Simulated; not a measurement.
# PCK4Be, r2SCAN: a self-consistent calculation at fixed positions

Program: an electronic-structure code (development build), plane waves with its own PAW datasets. The cell is a crystal's, with a point defect. It was generated, and needn't be a real material.

## Input

Lengths are in Å, energies in eV and positions fractional. Keys for the starting density, mixing and convergence are left out.

```yaml
crystal:
  lattice:
    - [5.567117, 0.048023, -0.008778]
    - [-2.74197, 4.735359, 0.06077]
    - [-0.040885, -3.075311, 8.108671]
  atoms:
    - { symbol: P, position: [0.10284, 0.173839, 0.249053] }
    - { symbol: C, position: [0.930712, 0.86015, 0.762566] }
    - { symbol: K, position: [0.365879, 0.740605, 0.126103] }
    - { symbol: K, position: [0.622418, 0.236633, 0.862222] }
    - { symbol: K, position: [0.193099, 0.414166, 0.623785] }
    - { symbol: K, position: [0.834829, 0.585107, 0.374421] }
    - { symbol: Be, position: [0.014841, 0.012049, 0.016991] }
kpoints:
  mp_grid: { grid: [4, 4, 3], shift: [0.5, 0.0, 0.5] }
magnetization:
  spin_polarized: false
scf:
  occupations: { method: fermi_dirac, width: 0.0963 }
  lower_state_search: "off"
hamiltonian:
  pseudopotentials: { kind: paw }
  xc: r2scan
basis:
  ecutwfc: 500
```

## Result

- Free energy: -7271.7271 eV per cell, -1038.8182 eV per atom (its zero depends on the PAW datasets)
- Energy extrapolated to zero smearing: -7271.6520 eV per cell
- Valence electrons: 47
- k-points at the start of the run: 24
- Spin: not polarised

Electrons near each atom are the smooth valence density's integral over a sphere (radii in Å: P 1.39, C 1.06, K 1.40, Be 1.31). The spheres may overlap, only waves up to 11 Å⁻¹ are summed, and the values aren't ionic charges.

| Atom | Electrons |
|---|---|
| P 1 | 4.57 |
| C 2 | 3.20 |
| K 3 | 7.85 |
| K 4 | 7.83 |
| K 5 | 7.84 |
| K 6 | 7.84 |
| Be 7 | 2.04 |

Long-wave Fourier components of the smooth valence density, as its integral over the cell times exp(-iG·r), in electrons:

| h k l | d, Å | Re | Im |
|---|---|---|---|
| 0 0 1 | 8.145 | 1.49 | -0.50 |
| 1 0 0 | 4.758 | 3.80 | -1.68 |
| 1 -1 0 | 4.694 | -0.93 | 0.27 |
| 0 1 -1 | 4.649 | 0.81 | -0.69 |
| 1 0 -1 | 4.487 | -6.67 | 0.93 |
| 0 1 0 | 4.470 | -6.31 | -0.51 |
| 1 -1 1 | 4.420 | -5.66 | 0.59 |
| 0 0 2 | 4.072 | -6.47 | 0.14 |
| 1 0 1 | 3.811 | -10.0 | -0.90 |
| 1 -1 -1 | 3.786 | -5.80 | 0.00 |
| 0 1 -2 | 3.711 | -7.76 | 0.05 |
| 0 1 1 | 3.450 | 15.9 | 1.56 |
| 1 0 -2 | 3.424 | 15.4 | -1.24 |
| 1 -1 2 | 3.388 | 15.8 | -0.30 |

This state isn't known to be the ground state.
